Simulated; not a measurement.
# Ge2Mn2Ce, r2SCAN: a self-consistent calculation at fixed positions

Program: an electronic-structure code (development build), plane waves with its own PAW datasets. The cell is a known structure type with other elements put in, at an estimated volume. It was generated, and needn't be a real material.

## Input

Lengths are in Å, energies in eV and positions fractional. Keys for the starting density, mixing and convergence are left out.

```yaml
crystal:
  lattice:
    - [0.0, 4.09148862, 0.0]
    - [4.09148862, 0.0, 0.0]
    - [2.04574431, 2.04574431, -5.51822653]
  atoms:
    - { symbol: Ge, position: [0.384, 0.384, 0.232] }
    - { symbol: Ge, position: [0.616, 0.616, 0.768] }
    - { symbol: Mn, position: [0.75, 0.25, 0.5] }
    - { symbol: Mn, position: [0.25, 0.75, 0.5] }
    - { symbol: Ce, position: [0.0, 0.0, 0.0] }
kpoints:
  mp_grid: { grid: [5, 5, 3], shift: [0.5, 0.5, 0.5] }
magnetization:
  spin_polarized: true
scf:
  occupations: { method: fermi_dirac }
hamiltonian:
  pseudopotentials: { kind: paw }
  xc: r2scan
basis:
  ecutwfc: 500
```

## Result

- Free energy: -23006.5484 eV per cell, -4601.3097 eV per atom (its zero depends on the PAW datasets)
- Energy extrapolated to zero smearing: -23006.4823 eV per cell
- Valence electrons: 70
- k-points at the start of the run: 38 (the crystal's symmetry wasn't imposed)
- Spin: collinear
- Total spin moment of the cell: about -1.0 μB

Electrons near each atom are the smooth valence density's integral over a sphere (radii in Å: Ge 1.40, Mn 1.40, Ce 1.40). The spheres may overlap, only waves up to 11 Å⁻¹ are summed, and the values aren't ionic charges. The spin moments are the program's own, from other spheres that don't overlap.

| Atom | Electrons | Spin moment, μB |
|---|---|---|
| Ge 1 | 13.28 | 0.01 |
| Ge 2 | 13.28 | 0.01 |
| Mn 3 | 14.39 | 3.60 |
| Mn 4 | 14.39 | -3.60 |
| Ce 5 | 9.42 | -0.92 |

Long-wave Fourier components of the smooth valence density, as its integral over the cell times exp(-iG·r), in electrons:

| h k l | d, Å | Re | Im |
|---|---|---|---|
| 0 0 1 | 5.518 | -15.0 | 0.00 |
| 0 1 0 | 3.836 | -9.97 | 0.00 |
| 0 1 1 | 3.836 | -9.97 | 0.00 |
| 1 0 0 | 3.836 | -9.97 | 0.00 |
| 1 0 1 | 3.836 | -9.97 | 0.00 |
| 1 1 1 | 2.893 | 2.95 | 0.00 |
| 1 -1 0 | 2.893 | 2.96 | 0.00 |
| 0 0 2 | 2.759 | 5.35 | 0.00 |
| 0 1 2 | 2.736 | 14.5 | 0.00 |
| 0 1 -1 | 2.736 | 14.5 | 0.00 |
| 1 0 2 | 2.736 | 14.5 | 0.00 |
| 1 0 -1 | 2.736 | 14.5 | 0.00 |
| 1 1 0 | 2.562 | 23.9 | 0.00 |
| 1 1 2 | 2.562 | 23.9 | 0.00 |

This state isn't known to be the ground state. An open f shell has many self-consistent states, and a run often ends in a higher one.
